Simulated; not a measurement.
# Nd4Au2P4O2, a composed functional: a self-consistent calculation at fixed positions

Program: an electronic-structure code (development build), plane waves with its own PAW datasets. The cell is strained, with displaced atoms. It was generated, and needn't be a real material.

## Input

Lengths are in Å, energies in eV and positions fractional. Keys for the starting density, mixing and convergence are left out.

```yaml
crystal:
  lattice:
    - [-0.068812, 4.349967, -0.026239]
    - [7.544124, -2.297767, 0.062213]
    - [-1.079988, 2.237794, -7.55147]
  atoms:
    - { symbol: Nd, position: [0.095645, 0.972717, 0.690444] }
    - { symbol: Nd, position: [0.898235, 0.045197, 0.319564] }
    - { symbol: Nd, position: [0.145562, 0.653739, 0.290969] }
    - { symbol: Nd, position: [0.776273, 0.422639, 0.759528] }
    - { symbol: Au, position: [0.386745, 0.687097, 0.892435] }
    - { symbol: Au, position: [0.584083, 0.272498, 0.135208] }
    - { symbol: P, position: [0.15661, 0.281188, 0.992529] }
    - { symbol: P, position: [0.895919, 0.729452, 0.0382] }
    - { symbol: P, position: [0.504722, 0.647367, 0.568792] }
    - { symbol: P, position: [0.471116, 0.355322, 0.451859] }
    - { symbol: O, position: [0.259252, 0.922324, 0.417167] }
    - { symbol: O, position: [0.767697, 0.099577, 0.639956] }
kpoints:
  mp_grid: { grid: [5, 3, 3], shift: [0.5, 0.5, 0.0] }
magnetization:
  spin_polarized: false
scf:
  occupations: { method: gaussian, width: 0.2296 }
  lower_state_search: "off"
hamiltonian:
  pseudopotentials: { kind: paw }
  xc: { exchange: { rpbe: 0.8, slater: 0.2 }, correlation: pbe }
basis:
  ecutwfc: 420
```

## Result

- Free energy: -59455.7126 eV per cell, -4954.6427 eV per atom (its zero depends on the PAW datasets)
- Energy extrapolated to zero smearing: -59454.6907 eV per cell
- Valence electrons: 126
- k-points at the start of the run: 23
- Spin: not polarised

Electrons near each atom are the smooth valence density's integral over a sphere (radii in Å: Nd 1.40, Au 1.40, P 1.39, O 0.95). The spheres may overlap, only waves up to 11 Å⁻¹ are summed, and the values aren't ionic charges.

| Atom | Electrons |
|---|---|
| Nd 1 | 11.73 |
| Nd 2 | 11.51 |
| Nd 3 | 11.67 |
| Nd 4 | 11.54 |
| Au 5 | 18.14 |
| Au 6 | 18.02 |
| P 7 | 4.60 |
| P 8 | 4.83 |
| P 9 | 4.63 |
| P 10 | 4.61 |
| O 11 | 5.76 |
| O 12 | 5.63 |

Long-wave Fourier components of the smooth valence density, as the integral over the cell of the density times exp(-iG·r), in electrons:

| h k l | d, Å | Re | Im |
|---|---|---|---|
| 0 0 1 | 7.531 | 5.14 | -0.23 |
| 0 1 0 | 7.429 | -0.07 | 1.19 |
| 0 1 -1 | 5.715 | -8.32 | 3.43 |
| 0 1 1 | 4.946 | -26.5 | -5.09 |
| 1 -1 1 | 4.108 | -13.7 | 5.99 |
| 1 0 0 | 4.021 | -3.44 | -1.20 |
| 1 -1 0 | 3.999 | -10.1 | -6.35 |
| 1 0 1 | 3.963 | -15.5 | -0.92 |
| 0 0 2 | 3.765 | -15.1 | 3.43 |
| 0 2 0 | 3.715 | -8.30 | -8.80 |
| 0 1 -2 | 3.572 | 24.1 | 9.52 |
| 0 2 -1 | 3.539 | -22.7 | -14.2 |
| 1 -2 1 | 3.314 | 28.0 | -1.39 |
| 1 -1 2 | 3.311 | -14.2 | 3.48 |

This state isn't known to be the ground state. Spin polarisation was switched off, and a magnetic state may lie much lower.
